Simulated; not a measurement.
# Cs2Br6Fe2, BLYP: a self-consistent calculation at fixed positions

Program: an electronic-structure code (development build), plane waves with its own PAW datasets. The cell is a known structure type with other elements put in, at an estimated volume. It was generated, and needn't be a real material.

## Input

Lengths are in Å, energies in eV and positions fractional. Keys for the starting density, mixing and convergence are left out.

```yaml
crystal:
  lattice:
    - [3.710093, 6.426069, 0.0]
    - [-3.710093, 6.426069, 0.0]
    - [0.0, 0.0, 6.185195]
  atoms:
    - { symbol: Cs, position: [0.3333, 0.3334, 0.75] }
    - { symbol: Cs, position: [0.6666, 0.6667, 0.25] }
    - { symbol: Br, position: [0.15754, 0.15754, 0.25] }
    - { symbol: Br, position: [0.84246, 0.31508, 0.75] }
    - { symbol: Br, position: [0.68492, 0.15754, 0.25] }
    - { symbol: Br, position: [0.84246, 0.84246, 0.75] }
    - { symbol: Br, position: [0.15754, 0.68492, 0.25] }
    - { symbol: Br, position: [0.31508, 0.84246, 0.75] }
    - { symbol: Fe, position: [0.0, 0.0, 0.0] }
    - { symbol: Fe, position: [0.0, 0.0, 0.5] }
kpoints:
  mp_grid: { grid: [3, 3, 3], shift: [0.0, 0.0, 0.5] }
magnetization:
  spin_polarized: false
scf:
  occupations: { method: fermi_dirac, width: 0.144 }
  lower_state_search: "off"
hamiltonian:
  pseudopotentials: { kind: paw }
  xc: blyp
basis:
  ecutwfc: 420
```

## Result

- Free energy: -37132.4607 eV per cell, -3713.2461 eV per atom (its zero depends on the PAW datasets)
- Energy extrapolated to zero smearing: -37132.2546 eV per cell
- Valence electrons: 92
- k-points at the start of the run: 8
- Spin: not polarised

Electrons near each atom are the smooth valence density's integral over a sphere (radii in Å: Cs 1.40, Br 1.40, Fe 1.40). The spheres may overlap, only waves up to 11 Å⁻¹ are summed, and the values aren't ionic charges.

| Atom | Electrons |
|---|---|
| Cs 1 | 6.67 |
| Cs 2 | 6.67 |
| Br 3 | 6.12 |
| Br 4 | 6.12 |
| Br 5 | 6.12 |
| Br 6 | 6.12 |
| Br 7 | 6.12 |
| Br 8 | 6.12 |
| Fe 9 | 15.45 |
| Fe 10 | 15.45 |

Long-wave Fourier components of the smooth valence density, as its integral over the cell times exp(-iG·r), in electrons:

| h k l | d, Å | Re | Im |
|---|---|---|---|
| 1 0 0 | 6.426 | 30.7 | 0.00 |
| 0 1 0 | 6.426 | 30.7 | 0.00 |
| 1 1 0 | 6.426 | 30.7 | 0.00 |
| 0 1 1 | 4.456 | 1.95 | 0.00 |
| 0 1 -1 | 4.456 | -1.95 | 0.00 |
| 1 0 1 | 4.456 | 1.95 | 0.00 |
| 1 0 -1 | 4.456 | -1.95 | 0.00 |
| 1 1 1 | 4.456 | -1.95 | 0.00 |
| 1 1 -1 | 4.456 | 1.95 | 0.00 |
| 1 -1 0 | 3.710 | 25.9 | 0.01 |
| 2 1 0 | 3.710 | 25.9 | 0.00 |
| 1 2 0 | 3.710 | 25.9 | 0.00 |
| 2 0 0 | 3.213 | 10.7 | 0.00 |
| 0 2 0 | 3.213 | 10.7 | 0.00 |

This state isn't known to be the ground state.
